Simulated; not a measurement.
# F2AgCr, PBE: a self-consistent calculation at fixed positions

Program: an electronic-structure code (development build), plane waves with its own PAW datasets. The cell is a known structure type with other elements put in, at an estimated volume. It was generated, and needn't be a real material.

## Input

Lengths are in Å, energies in eV and positions fractional. Keys for the starting density, mixing and convergence are left out.

```yaml
crystal:
  lattice:
    - [1.54975278, 2.68425031, 0.0]
    - [-1.54975278, 2.68425031, 0.0]
    - [0.0, -1.78949683, 6.40031138]
  atoms:
    - { symbol: F, position: [0.125, 0.125, 0.375] }
    - { symbol: F, position: [0.875, 0.875, 0.625] }
    - { symbol: Ag, position: [0.0, 0.0, 0.0] }
    - { symbol: Cr, position: [0.5, 0.5, 0.5], spin: 3, spin_axis: [1.0, 0.0, 0.0] }
kpoints:
  mp_grid: { grid: [7, 7, 3], shift: [0.0, 0.0, 0.5] }
magnetization:
  noncollinear: true
  spin_orbit: false
  spin_spiral: { q: [0.125, 0.0, 0.0] }
scf:
  occupations: { method: fermi_dirac }
hamiltonian:
  pseudopotentials: { kind: paw }
  xc: pbe
basis:
  ecutwfc: 420
```

## Result

- Free energy: -12583.5954 eV per cell, -3145.8988 eV per atom (its zero depends on the PAW datasets)
- Energy extrapolated to zero smearing: -12583.5635 eV per cell
- Valence electrons: 47
- k-points at the start of the run: 74
- Spin: spinor wavefunctions

Electrons near each atom are the smooth valence density's integral over a sphere (radii in Å: F 0.96, Ag 1.40, Cr 1.40). The spheres may overlap, only waves up to 11 Å⁻¹ are summed, and the values aren't ionic charges. The spin moments are the program's own, under a smooth weight round each atom that overlaps its neighbours', so an atom can show some of a neighbour's spin and they needn't add up to the total. Each is in the spiral's frame at its atom.

| Atom | Electrons | Spin moment (x, y, z), μB |
|---|---|---|
| F 1 | 6.83 | 0.53, 0.02, 0.00 |
| F 2 | 6.83 | 0.53, -0.02, 0.00 |
| Ag 3 | 17.95 | -0.01, 0.00, 0.00 |
| Cr 4 | 14.11 | 3.25, 0.00, 0.00 |

Long-wave Fourier components of the smooth valence density, as its integral over the cell times exp(-iG·r), in electrons:

| h k l | d, Å | Re | Im |
|---|---|---|---|
| 0 0 1 | 6.400 | -4.56 | 0.00 |
| 0 0 2 | 3.200 | 23.0 | 0.00 |
| 0 1 0 | 2.658 | 9.96 | 0.00 |
| 1 0 0 | 2.658 | 9.96 | 0.00 |
| 1 1 -1 | 2.658 | 9.96 | 0.00 |
| 0 1 -1 | 2.585 | 19.7 | 0.00 |
| 1 0 -1 | 2.585 | 19.7 | 0.00 |
| 1 1 0 | 2.585 | 19.7 | 0.00 |
| 0 1 1 | 2.343 | 8.75 | 0.00 |
| 1 0 1 | 2.343 | 8.75 | 0.00 |
| 1 1 -2 | 2.343 | 8.75 | 0.00 |
| 0 1 -2 | 2.200 | -4.17 | 0.00 |
| 1 0 -2 | 2.200 | -4.17 | 0.00 |
| 1 1 1 | 2.200 | -4.17 | 0.00 |

This state isn't known to be the ground state.
